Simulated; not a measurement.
# Au2YbSi2, PBE: a self-consistent calculation at fixed positions

Program: an electronic-structure code (development build), plane waves with its own PAW datasets. The cell matches entry 1510465 of the Crystallography Open Database, at 0.983 times its volume per atom.

## Input

Lengths are in Å, energies in eV and positions fractional. Keys for the starting density, mixing and convergence are left out.

```yaml
crystal:
  lattice:
    - [0.0, 4.263135, 0.0]
    - [4.263135, 0.0, 0.0]
    - [2.131567, 2.131567, -4.997026]
  atoms:
    - { symbol: Au, position: [0.75, 0.25, 0.5] }
    - { symbol: Au, position: [0.25, 0.75, 0.5] }
    - { symbol: Yb, position: [0.0, 0.0, 0.0] }
    - { symbol: Si, position: [0.375, 0.375, 0.25] }
    - { symbol: Si, position: [0.625, 0.625, 0.75] }
kpoints:
  mp_grid: { grid: [5, 5, 4], shift: [0.0, 0.0, 0.0] }
magnetization:
  spin_polarized: false
scf:
  occupations: { method: fermi_dirac }
  lower_state_search: "off"
hamiltonian:
  pseudopotentials: { kind: paw }
  xc: pbe
basis:
  ecutwfc: 420
```

## Result

- Free energy: -41367.5351 eV per cell, -8273.5070 eV per atom (its zero depends on the PAW datasets)
- Energy extrapolated to zero smearing: -41367.4607 eV per cell
- Valence electrons: 70
- k-points at the start of the run: 33
- Spin: not polarised

Electrons near each atom are the smooth valence density's integral over a sphere (radii in Å: Au 1.40, Yb 1.40, Si 1.40). The spheres may overlap, only waves up to 11 Å⁻¹ are summed, and the values aren't ionic charges.

| Atom | Electrons |
|---|---|
| Au 1 | 18.16 |
| Au 2 | 18.16 |
| Yb 3 | 21.99 |
| Si 4 | 3.67 |
| Si 5 | 3.67 |

Long-wave Fourier components of the smooth valence density, as its integral over the cell times exp(-iG·r), in electrons:

| h k l | d, Å | Re | Im |
|---|---|---|---|
| 0 0 1 | 4.997 | -11.0 | 0.00 |
| 0 1 0 | 3.921 | 16.0 | 0.00 |
| 1 0 0 | 3.921 | 16.0 | 0.00 |
| 0 1 1 | 3.921 | 16.1 | 0.00 |
| 1 0 1 | 3.921 | 16.1 | 0.00 |
| 1 1 1 | 3.014 | -4.91 | 0.00 |
| 1 -1 0 | 3.014 | -4.91 | 0.00 |
| 0 1 -1 | 2.625 | 15.9 | 0.00 |
| 1 0 -1 | 2.625 | 15.9 | 0.00 |
| 0 1 2 | 2.625 | 15.9 | 0.00 |
| 1 0 2 | 2.625 | 15.9 | 0.00 |
| 1 1 0 | 2.581 | 35.0 | 0.00 |
| 1 1 2 | 2.581 | 35.0 | 0.00 |
| 1 -1 1 | 2.581 | 35.0 | 0.00 |

This state isn't known to be the ground state.
